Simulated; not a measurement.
# Fe4As2, a composed functional: a self-consistent calculation at fixed positions

Program: an electronic-structure code (development build), plane waves with its own PAW datasets. The cell is a known structure type with other elements put in, at an estimated volume. It was generated, and needn't be a real material.

## Input

Lengths are in Å, energies in eV and positions fractional. Keys for the starting density, mixing and convergence are left out.

```yaml
crystal:
  lattice:
    - [3.74830742, 0.0, 0.0]
    - [0.0, 3.74830742, 0.0]
    - [0.0, 0.0, 5.71917272]
  atoms:
    - { symbol: Fe, position: [0.0, 0.0, 0.0] }
    - { symbol: Fe, position: [0.5, 0.5, 0.0] }
    - { symbol: Fe, position: [0.0, 0.5, 0.27] }
    - { symbol: Fe, position: [0.5, 0.0, 0.73] }
    - { symbol: As, position: [0.0, 0.5, 0.7] }
    - { symbol: As, position: [0.5, 0.0, 0.3] }
kpoints:
  mp_grid: { grid: [5, 5, 3], shift: [0.5, 0.5, 0.5] }
magnetization:
  spin_polarized: false
scf:
  occupations: { method: methfessel_paxton, width: 0.0122 }
  lower_state_search: "off"
hamiltonian:
  pseudopotentials: { kind: paw }
  xc: { exchange: { rpw86: 0.59, b88: 0.41 }, correlation: lyp }
basis:
  ecutwfc: 420
```

## Result

- Free energy: -27752.4891 eV per cell, -4625.4149 eV per atom (its zero depends on the PAW datasets)
- Energy extrapolated to zero smearing: -27752.4893 eV per cell
- Valence electrons: 94
- k-points at the start of the run: 12
- Spin: not polarised

Electrons near each atom are the smooth valence density's integral over a sphere (radii in Å: Fe 1.40, As 1.40). The spheres may overlap, only waves up to 11 Å⁻¹ are summed, and the values aren't ionic charges.

| Atom | Electrons |
|---|---|
| Fe 1 | 16.15 |
| Fe 2 | 16.15 |
| Fe 3 | 15.94 |
| Fe 4 | 15.94 |
| As 5 | 14.31 |
| As 6 | 14.31 |

Long-wave Fourier components of the smooth valence density, as its integral over the cell times exp(-iG·r), in electrons:

| h k l | d, Å | Re | Im |
|---|---|---|---|
| 0 0 1 | 5.719 | 17.1 | 0.00 |
| 0 1 1 | 3.135 | 0.00 | 3.70 |
| 0 1 -1 | 3.135 | 0.00 | -3.70 |
| 1 0 1 | 3.135 | 0.00 | -3.70 |
| 1 0 -1 | 3.135 | 0.00 | 3.70 |
| 0 0 2 | 2.860 | -15.0 | 0.00 |
| 1 1 0 | 2.651 | -18.5 | 0.00 |
| 1 -1 0 | 2.651 | -18.5 | 0.00 |
| 1 1 1 | 2.405 | 27.5 | 0.00 |
| 1 1 -1 | 2.405 | 27.5 | 0.00 |
| 1 -1 1 | 2.405 | 27.5 | 0.00 |
| 1 -1 -1 | 2.405 | 27.5 | 0.00 |
| 0 1 2 | 2.273 | 0.00 | 4.92 |
| 0 1 -2 | 2.273 | 0.00 | -4.92 |

This state isn't known to be the ground state.
